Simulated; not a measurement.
# O6Mn6Sc, PBE: a self-consistent calculation at fixed positions

Program: an electronic-structure code (development build), plane waves with its own PAW datasets. The cell is a known structure type with other elements put in, then strained and with its atoms displaced. It was generated, and needn't be a real material.

## Input

Lengths are in Å, energies in eV and positions fractional. Keys for the starting density, mixing and convergence are left out.

```yaml
crystal:
  lattice:
    - [4.68381, 0.014792, -0.022927]
    - [-2.329095, 3.963782, 0.051994]
    - [-0.035876, 0.073234, 7.040446]
  atoms:
    - { symbol: O, position: [0.969527, 0.981001, 0.155826] }
    - { symbol: O, position: [0.973884, 0.974887, 0.850975] }
    - { symbol: Mn, position: [0.484718, 0.01732, 0.259738] }
    - { symbol: Mn, position: [0.501565, 0.552988, 0.273761] }
    - { symbol: Mn, position: [0.024862, 0.521089, 0.232705] }
    - { symbol: Mn, position: [0.022652, 0.494401, 0.772205] }
    - { symbol: Mn, position: [0.467554, 0.467337, 0.73064] }
    - { symbol: Mn, position: [0.504433, 0.996713, 0.754206] }
    - { symbol: Sc, position: [0.001326, 0.003199, 0.49464] }
    - { symbol: O, position: [0.309396, 0.651885, 0.018774] }
    - { symbol: O, position: [0.677905, 0.356381, 0.98144] }
    - { symbol: O, position: [0.342247, 0.705751, 0.483242] }
    - { symbol: O, position: [0.660717, 0.322519, 0.506215] }
kpoints:
  mp_grid: { grid: [5, 5, 3], shift: [0.5, 0.0, 0.5] }
magnetization:
  spin_polarized: false
scf:
  occupations: { method: fermi_dirac }
  lower_state_search: "off"
hamiltonian:
  pseudopotentials: { kind: paw }
  xc: pbe
basis:
  ecutwfc: 420
```

## Result

- Free energy: -28921.4642 eV per cell, -2224.7280 eV per atom (its zero depends on the PAW datasets)
- Energy extrapolated to zero smearing: -28921.1563 eV per cell
- Valence electrons: 137
- k-points at the start of the run: 38
- Spin: not polarised

Electrons near each atom are the smooth valence density's integral over a sphere (radii in Å: O 0.95, Mn 1.40, Sc 1.40). The spheres may overlap, only waves up to 11 Å⁻¹ are summed, and the values aren't ionic charges.

| Atom | Electrons |
|---|---|
| O 1 | 5.44 |
| O 2 | 5.41 |
| Mn 3 | 15.17 |
| Mn 4 | 15.27 |
| Mn 5 | 15.23 |
| Mn 6 | 15.06 |
| Mn 7 | 15.01 |
| Mn 8 | 14.97 |
| Sc 9 | 9.66 |
| O 10 | 5.62 |
| O 11 | 5.55 |
| O 12 | 5.68 |
| O 13 | 5.61 |

Long-wave Fourier components of the smooth valence density, as its integral over the cell times exp(-iG·r), in electrons:

| h k l | d, Å | Re | Im |
|---|---|---|---|
| 0 0 1 | 7.039 | -3.85 | -0.83 |
| 1 0 0 | 4.046 | -15.7 | -5.19 |
| 1 -1 0 | 4.023 | -17.1 | 4.09 |
| 0 1 0 | 3.970 | -14.8 | 3.28 |
| 1 -1 -1 | 3.522 | -6.82 | -0.33 |
| 0 0 2 | 3.519 | -43.9 | 4.52 |
| 1 0 1 | 3.510 | 5.18 | 0.65 |
| 1 0 -1 | 3.505 | 6.44 | 0.87 |
| 0 1 1 | 3.489 | 3.60 | -0.04 |
| 1 -1 1 | 3.464 | -5.15 | 0.74 |
| 0 1 -1 | 3.428 | -11.8 | 1.45 |
| 1 -1 -2 | 2.674 | 14.0 | -2.55 |
| 0 1 2 | 2.661 | 12.0 | -0.34 |
| 1 0 2 | 2.658 | 13.5 | 3.27 |

This state isn't known to be the ground state.
